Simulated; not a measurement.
# Cl9Mn3Cs3, a composed functional: a self-consistent calculation at fixed positions

Program: an electronic-structure code (development build), plane waves with its own PAW datasets. The cell is strained, with displaced atoms. It was generated, and needn't be a real material.

## Input

Lengths are in Å, energies in eV and positions fractional. Keys for the starting density, mixing and convergence are left out.

```yaml
crystal:
  lattice:
    - [3.499104, 6.149803, 0.045364]
    - [-3.478831, 6.138099, -0.009615]
    - [0.062324, -4.070034, 8.928124]
  atoms:
    - { symbol: Cl, position: [0.017602, 0.020065, 0.51352] }
    - { symbol: Cl, position: [0.483185, 0.012043, 0.504234] }
    - { symbol: Cl, position: [3.4e-05, 0.47775, 0.496856] }
    - { symbol: Cl, position: [0.208367, 0.229614, 0.177284] }
    - { symbol: Cl, position: [0.721116, 0.216552, 0.17118] }
    - { symbol: Cl, position: [0.217845, 0.727257, 0.157014] }
    - { symbol: Mn, position: [0.113856, 0.118599, 0.355659] }
    - { symbol: Mn, position: [0.010992, 0.98211, 0.991783] }
    - { symbol: Cs, position: [0.733433, 0.700494, 0.155321] }
    - { symbol: Cl, position: [0.80415, 0.750569, 0.814121] }
    - { symbol: Cl, position: [0.249887, 0.781905, 0.82582] }
    - { symbol: Cl, position: [0.779035, 0.268333, 0.829276] }
    - { symbol: Cs, position: [0.491843, 0.501077, 0.4918] }
    - { symbol: Mn, position: [0.867105, 0.891486, 0.644396] }
    - { symbol: Cs, position: [0.28865, 0.274975, 0.836507] }
kpoints:
  mp_grid: { grid: [3, 3, 2], shift: [0.5, 0.5, 0.5] }
magnetization:
  spin_polarized: false
scf:
  occupations: { method: fermi_dirac }
  lower_state_search: "off"
hamiltonian:
  pseudopotentials: { kind: paw }
  xc: { exchange: { rpbe: 0.43, b88: 0.57 }, correlation: pbe }
basis:
  ecutwfc: 420
```

## Result

- Free energy: -38542.0406 eV per cell, -2569.4694 eV per atom (its zero depends on the PAW datasets)
- Energy extrapolated to zero smearing: -38541.6907 eV per cell
- Valence electrons: 135
- k-points at the start of the run: 9
- Spin: not polarised

Electrons near each atom are the smooth valence density's integral over a sphere (radii in Å: Cl 1.28, Mn 1.40, Cs 1.40). The spheres may overlap, only waves up to 11 Å⁻¹ are summed, and the values aren't ionic charges.

| Atom | Electrons |
|---|---|
| Cl 1 | 6.28 |
| Cl 2 | 6.28 |
| Cl 3 | 6.29 |
| Cl 4 | 6.21 |
| Cl 5 | 6.20 |
| Cl 6 | 6.23 |
| Mn 7 | 14.34 |
| Mn 8 | 14.22 |
| Cs 9 | 6.71 |
| Cl 10 | 6.22 |
| Cl 11 | 6.26 |
| Cl 12 | 6.22 |
| Cs 13 | 6.71 |
| Mn 14 | 14.12 |
| Cs 15 | 6.72 |

Long-wave Fourier components of the smooth valence density, as its integral over the cell times exp(-iG·r), in electrons:

| h k l | d, Å | Re | Im |
|---|---|---|---|
| 0 0 1 | 8.939 | -3.99 | 1.63 |
| 1 1 -1 | 5.981 | 34.4 | 2.67 |
| 1 0 0 | 5.947 | 34.3 | -1.45 |
| 0 1 0 | 5.896 | 31.5 | -1.38 |
| 1 1 0 | 5.598 | 15.4 | -0.44 |
| 0 1 -1 | 5.544 | 14.4 | 1.63 |
| 1 0 -1 | 5.500 | 16.5 | -1.29 |
| 1 0 1 | 4.539 | -10.9 | 0.43 |
| 1 1 -2 | 4.517 | -10.4 | -3.85 |
| 0 1 1 | 4.471 | -13.5 | 5.78 |
| 0 0 2 | 4.470 | 5.15 | -0.27 |
| 1 1 1 | 4.052 | -8.44 | 3.06 |
| 0 1 -2 | 4.037 | -9.16 | 1.22 |
| 1 0 -2 | 3.989 | -10.9 | -4.39 |

This state isn't known to be the ground state.
